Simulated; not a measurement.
# IPEu2, r2SCAN: a self-consistent calculation at fixed positions

Program: an electronic-structure code (development build), plane waves with its own PAW datasets. The cell matches entry 1530045 of the Crystallography Open Database, at 0.990 times its volume per atom.

## Input

Lengths are in Å, energies in eV and positions fractional. Keys for the starting density, mixing and convergence are left out.

```yaml
crystal:
  lattice:
    - [2.214772, 3.836094, 0.0]
    - [-2.214772, 3.836094, 0.0]
    - [0.0, -2.557396, 7.681865]
  atoms:
    - { symbol: I, position: [0.0, 0.0, 0.0] }
    - { symbol: P, position: [0.5, 0.5, 0.5] }
    - { symbol: Eu, position: [0.23266, 0.23266, 0.69798] }
    - { symbol: Eu, position: [0.76734, 0.76734, 0.30202] }
kpoints:
  mp_grid: { grid: [5, 5, 3], shift: [0.5, 0.5, 0.0] }
magnetization:
  spin_polarized: false
scf:
  occupations: { method: fermi_dirac }
hamiltonian:
  pseudopotentials: { kind: paw }
  xc: r2scan
basis:
  ecutwfc: 500
```

## Result

- Free energy: -25839.0164 eV per cell, -6459.7541 eV per atom (its zero depends on the PAW datasets)
- Energy extrapolated to zero smearing: -25838.8676 eV per cell
- Valence electrons: 56
- k-points at the start of the run: 38 (the crystal's symmetry wasn't imposed)
- Spin: not polarised

Electrons near each atom are the smooth valence density's integral over a sphere (radii in Å: I 1.40, P 1.39, Eu 1.40). The spheres may overlap, only waves up to 11 Å⁻¹ are summed, and the values aren't ionic charges.

| Atom | Electrons |
|---|---|
| I 1 | 15.14 |
| P 2 | 4.52 |
| Eu 3 | 14.71 |
| Eu 4 | 14.71 |

Long-wave Fourier components of the smooth valence density, as its integral over the cell times exp(-iG·r), in electrons:

| h k l | d, Å | Re | Im |
|---|---|---|---|
| 0 0 1 | 7.682 | 1.20 | 0.00 |
| 0 0 2 | 3.841 | -3.36 | 0.00 |
| 0 1 0 | 3.784 | 11.7 | 0.00 |
| 1 0 0 | 3.784 | 11.7 | 0.00 |
| 1 1 -1 | 3.784 | 11.7 | 0.00 |
| 0 1 -1 | 3.640 | -7.47 | 0.00 |
| 1 0 -1 | 3.640 | -7.47 | 0.00 |
| 1 1 0 | 3.640 | -7.47 | 0.00 |
| 0 1 1 | 3.193 | 31.2 | 0.00 |
| 1 0 1 | 3.193 | 31.2 | 0.00 |
| 1 1 -2 | 3.193 | 31.2 | 0.00 |
| 0 1 -2 | 2.949 | 18.1 | 0.00 |
| 1 0 -2 | 2.949 | 18.1 | 0.00 |
| 1 1 1 | 2.949 | 18.1 | 0.00 |

This state isn't known to be the ground state.
